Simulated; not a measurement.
# S4Nd2, r2SCAN: a self-consistent calculation at fixed positions

Program: an electronic-structure code (development build), plane waves with its own PAW datasets. The cell is a known structure type with other elements put in, then strained and with its atoms displaced. It was generated, and needn't be a real material.

## Input

Lengths are in Å, energies in eV and positions fractional. Keys for the starting density, mixing and convergence are left out.

```yaml
crystal:
  lattice:
    - [3.899873, 0.025862, -0.025539]
    - [0.025862, 3.894739, -0.001386]
    - [-0.052105, -0.002828, 7.955975]
  atoms:
    - { symbol: S, position: [0.036008, 0.932242, 0.019831] }
    - { symbol: S, position: [0.596921, 0.463185, 0.010085] }
    - { symbol: S, position: [0.427657, 0.033657, 0.624798] }
    - { symbol: S, position: [0.038031, 0.536973, 0.371945] }
    - { symbol: Nd, position: [0.49872, 0.979506, 0.234365] }
    - { symbol: Nd, position: [0.061488, 0.488635, 0.73512] }
kpoints:
  mp_grid: { grid: [5, 5, 3], shift: [0.0, 0.5, 0.5] }
magnetization:
  spin_polarized: false
scf:
  occupations: { method: fermi_dirac }
  lower_state_search: standard
hamiltonian:
  pseudopotentials: { kind: paw }
  xc: r2scan
basis:
  ecutwfc: 500
```

## Result

- Free energy: -18317.9570 eV per cell, -3052.9928 eV per atom (its zero depends on the PAW datasets)
- Energy extrapolated to zero smearing: -18317.6438 eV per cell
- Valence electrons: 52
- k-points at the start of the run: 38
- Spin: not polarised

Electrons near each atom are the smooth valence density's integral over a sphere (radii in Å: S 1.32, Nd 1.40). The spheres may overlap, only waves up to 11 Å⁻¹ are summed, and the values aren't ionic charges.

| Atom | Electrons |
|---|---|
| S 1 | 5.47 |
| S 2 | 5.42 |
| S 3 | 5.48 |
| S 4 | 5.37 |
| Nd 5 | 11.68 |
| Nd 6 | 11.60 |

Long-wave Fourier components of the smooth valence density, as its integral over the cell times exp(-iG·r), in electrons:

| h k l | d, Å | Re | Im |
|---|---|---|---|
| 0 0 1 | 7.955 | 3.14 | -1.11 |
| 0 0 2 | 3.978 | -9.87 | -4.77 |
| 1 0 0 | 3.899 | 0.18 | -4.67 |
| 0 1 0 | 3.894 | -0.23 | 1.24 |
| 1 0 -1 | 3.520 | -4.53 | -7.15 |
| 0 1 -1 | 3.499 | -1.52 | 11.5 |
| 0 1 1 | 3.497 | 4.01 | -10.1 |
| 1 0 1 | 3.483 | 2.23 | 13.0 |
| 1 0 -2 | 2.803 | 1.57 | -1.17 |
| 0 1 -2 | 2.784 | 0.79 | 4.93 |
| 0 1 2 | 2.782 | -0.90 | -4.86 |
| 1 1 0 | 2.774 | -11.3 | 1.11 |
| 1 0 2 | 2.767 | -0.33 | 7.23 |
| 1 -1 0 | 2.737 | -11.6 | -1.23 |

This state isn't known to be the ground state.
